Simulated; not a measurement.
# Hf2, r2SCAN: a self-consistent calculation at fixed positions

Program: an electronic-structure code (development build), plane waves with its own PAW datasets. The cell matches entry 1539076 of the Crystallography Open Database, at 1.045 times its volume per atom.

## Input

Lengths are in Å, energies in eV and positions fractional. Keys for the starting density, mixing and convergence are left out.

```yaml
crystal:
  lattice:
    - [1.621753, 2.808956, 0.0]
    - [-1.621753, 2.808956, 0.0]
    - [0.0, 0.0, 5.125541]
  atoms:
    - { symbol: Hf, position: [0.3333, 0.3334, 0.25] }
    - { symbol: Hf, position: [0.6666, 0.6667, 0.75] }
kpoints:
  mp_grid: { grid: [6, 6, 4], shift: [0.0, 0.0, 0.0] }
magnetization:
  spin_polarized: false
scf:
  occupations: { method: fermi_dirac }
  lower_state_search: "off"
hamiltonian:
  pseudopotentials: { kind: paw }
  xc: r2scan
basis:
  ecutwfc: 500
```

## Result

- Free energy: -31466.1063 eV per cell, -15733.0531 eV per atom (its zero depends on the PAW datasets)
- Energy extrapolated to zero smearing: -31466.0767 eV per cell
- Valence electrons: 52
- k-points at the start of the run: 39
- Spin: not polarised

Electrons near each atom are the smooth valence density's integral over a sphere (radii in Å: Hf 1.40). The spheres may overlap, only waves up to 11 Å⁻¹ are summed, and the values aren't ionic charges.

| Atom | Electrons |
|---|---|
| Hf 1 | 23.91 |
| Hf 2 | 23.91 |

Long-wave Fourier components of the smooth valence density, as its integral over the cell times exp(-iG·r), in electrons:

| h k l | d, Å | Re | Im |
|---|---|---|---|
| 0 1 0 | 2.809 | -16.6 | 0.01 |
| 1 0 0 | 2.809 | -16.6 | -0.01 |
| 1 1 0 | 2.809 | -16.6 | 0.00 |
| 0 0 2 | 2.563 | -30.8 | 0.00 |
| 0 1 1 | 2.463 | -25.8 | 0.01 |
| 0 1 -1 | 2.463 | 25.8 | -0.01 |
| 1 0 1 | 2.463 | -25.8 | -0.01 |
| 1 0 -1 | 2.463 | 25.8 | 0.01 |
| 1 1 1 | 2.463 | 25.8 | 0.00 |
| 1 1 -1 | 2.463 | -25.8 | 0.00 |
| 0 1 2 | 1.893 | 11.5 | 0.00 |
| 0 1 -2 | 1.893 | 11.5 | 0.00 |
| 1 0 2 | 1.893 | 11.5 | 0.00 |
| 1 0 -2 | 1.893 | 11.5 | 0.00 |

This state isn't known to be the ground state.
